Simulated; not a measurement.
# Cs3Ga9, PBE: a self-consistent calculation at fixed positions

Program: an electronic-structure code (development build), plane waves with its own PAW datasets. The cell matches entry 1525535 of the Crystallography Open Database, at 0.986 times its volume per atom.

## Input

Lengths are in Å, energies in eV and positions fractional. Keys for the starting density, mixing and convergence are left out.

```yaml
crystal:
  lattice:
    - [0.0, 6.362732, 0.0]
    - [6.362732, 0.0, 0.0]
    - [3.181366, 3.181366, -7.877029]
  atoms:
    - { symbol: Cs, position: [0.0, 0.0, 0.0] }
    - { symbol: Ga, position: [0.606, 0.299, 0.788] }
    - { symbol: Ga, position: [0.701, 0.394, 0.212] }
    - { symbol: Ga, position: [0.606, 0.913, 0.788] }
    - { symbol: Ga, position: [0.087, 0.394, 0.212] }
    - { symbol: Ga, position: [0.5, 0.5, 0.0] }
    - { symbol: Ga, position: [0.776, 0.562, 0.448] }
    - { symbol: Ga, position: [0.438, 0.224, 0.552] }
    - { symbol: Ga, position: [0.776, 0.99, 0.448] }
    - { symbol: Ga, position: [0.01, 0.224, 0.552] }
    - { symbol: Cs, position: [0.367, 0.867, 0.266] }
    - { symbol: Cs, position: [0.133, 0.633, 0.734] }
kpoints:
  mp_grid: { grid: [3, 3, 3], shift: [0.0, 0.0, 0.0] }
magnetization:
  spin_polarized: false
scf:
  occupations: { method: fermi_dirac }
  lower_state_search: "off"
hamiltonian:
  pseudopotentials: { kind: paw }
  xc: pbe
basis:
  ecutwfc: 420
```

## Result

- Free energy: -51061.2801 eV per cell, -4255.1067 eV per atom (its zero depends on the PAW datasets)
- Energy extrapolated to zero smearing: -51061.2547 eV per cell
- Valence electrons: 144
- k-points at the start of the run: 6
- Spin: not polarised

Electrons near each atom are the smooth valence density's integral over a sphere (radii in Å: Cs 1.40, Ga 1.40). The spheres may overlap, only waves up to 11 Å⁻¹ are summed, and the values aren't ionic charges.

| Atom | Electrons |
|---|---|
| Cs 1 | 6.72 |
| Ga 2 | 11.99 |
| Ga 3 | 11.99 |
| Ga 4 | 11.99 |
| Ga 5 | 11.99 |
| Ga 6 | 12.04 |
| Ga 7 | 11.94 |
| Ga 8 | 11.94 |
| Ga 9 | 11.94 |
| Ga 10 | 11.94 |
| Cs 11 | 6.74 |
| Cs 12 | 6.74 |

Long-wave Fourier components of the smooth valence density, as its integral over the cell times exp(-iG·r), in electrons:

| h k l | d, Å | Re | Im |
|---|---|---|---|
| 0 0 1 | 7.877 | -16.5 | 0.00 |
| 0 1 0 | 5.900 | -12.5 | -27.7 |
| 0 1 1 | 5.900 | -12.5 | 27.7 |
| 1 0 0 | 5.900 | -12.5 | 27.7 |
| 1 0 1 | 5.900 | -12.5 | -27.7 |
| 1 1 1 | 4.499 | 0.16 | 0.00 |
| 1 -1 0 | 4.499 | 0.16 | 0.00 |
| 0 1 2 | 4.050 | -12.2 | 5.90 |
| 0 1 -1 | 4.050 | -12.2 | -5.90 |
| 1 0 2 | 4.050 | -12.2 | -5.90 |
| 1 0 -1 | 4.050 | -12.2 | 5.90 |
| 0 0 2 | 3.938 | 2.02 | 0.00 |
| 1 1 0 | 3.907 | 3.46 | 0.00 |
| 1 1 2 | 3.907 | 3.46 | 0.00 |

This state isn't known to be the ground state.
